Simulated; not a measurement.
# Co2Cs2Br6, r2SCAN: a self-consistent calculation at fixed positions

Program: an electronic-structure code (development build), plane waves with its own PAW datasets. The cell is a known structure type with other elements put in, at an estimated volume. It was generated, and needn't be a real material.

## Input

Lengths are in Å, energies in eV and positions fractional. Keys for the starting density, mixing and convergence are left out.

```yaml
crystal:
  lattice:
    - [3.77183, 6.533, 0.0]
    - [-3.77183, 6.533, 0.0]
    - [0.0, 0.0, 6.29801]
  atoms:
    - { symbol: Co, position: [0.0, 0.0, 0.0], spin: 3.0 }
    - { symbol: Co, position: [0.0, 0.0, 0.5], spin: -3.0 }
    - { symbol: Cs, position: [0.3333, 0.3334, 0.75] }
    - { symbol: Cs, position: [0.6666, 0.6667, 0.25] }
    - { symbol: Br, position: [0.16, 0.16, 0.25] }
    - { symbol: Br, position: [0.84, 0.32, 0.75] }
    - { symbol: Br, position: [0.68, 0.16, 0.25] }
    - { symbol: Br, position: [0.84, 0.84, 0.75] }
    - { symbol: Br, position: [0.16, 0.68, 0.25] }
    - { symbol: Br, position: [0.32, 0.84, 0.75] }
kpoints:
  mp_grid: { grid: [3, 3, 3], shift: [0.0, 0.0, 0.0] }
magnetization:
  spin_polarized: true
scf:
  occupations: { method: fermi_dirac }
hamiltonian:
  pseudopotentials: { kind: paw }
  xc: r2scan
basis:
  ecutwfc: 500
```

## Result

- Free energy: -38404.6323 eV per cell, -3840.4632 eV per atom (its zero depends on the PAW datasets)
- Energy extrapolated to zero smearing: -38404.6320 eV per cell
- Valence electrons: 94
- k-points at the start of the run: 14 (the crystal's symmetry wasn't imposed)
- Spin: collinear
- Total spin moment of the cell: about 0.0 μB

Electrons near each atom are the smooth valence density's integral over a sphere (radii in Å: Co 1.39, Cs 1.40, Br 1.40). The spheres may overlap, only waves up to 11 Å⁻¹ are summed, and the values aren't ionic charges. The spin moments are the program's own, from other spheres that don't overlap.

| Atom | Electrons | Spin moment, μB |
|---|---|---|
| Co 1 | 15.99 | 2.59 |
| Co 2 | 15.99 | -2.59 |
| Cs 3 | 6.67 | 0.00 |
| Cs 4 | 6.67 | 0.00 |
| Br 5 | 6.15 | 0.00 |
| Br 6 | 6.15 | 0.00 |
| Br 7 | 6.15 | 0.00 |
| Br 8 | 6.15 | 0.00 |
| Br 9 | 6.15 | 0.00 |
| Br 10 | 6.15 | 0.00 |

Long-wave Fourier components of the smooth valence density, as its integral over the cell times exp(-iG·r), in electrons:

| h k l | d, Å | Re | Im |
|---|---|---|---|
| 0 1 0 | 6.533 | 32.0 | 0.00 |
| 1 0 0 | 6.533 | 32.0 | 0.00 |
| 1 1 0 | 6.533 | 32.0 | 0.00 |
| 0 1 1 | 4.534 | 1.64 | 0.00 |
| 0 1 -1 | 4.534 | -1.64 | 0.00 |
| 1 0 1 | 4.534 | 1.67 | 0.00 |
| 1 0 -1 | 4.534 | -1.67 | 0.00 |
| 1 1 1 | 4.534 | -1.64 | 0.00 |
| 1 1 -1 | 4.534 | 1.64 | 0.00 |
| 1 -1 0 | 3.772 | 27.9 | 0.01 |
| 1 2 0 | 3.772 | 27.9 | 0.00 |
| 2 1 0 | 3.772 | 27.9 | 0.00 |
| 0 2 0 | 3.267 | 12.4 | 0.00 |
| 2 0 0 | 3.267 | 12.5 | 0.00 |

This state isn't known to be the ground state.
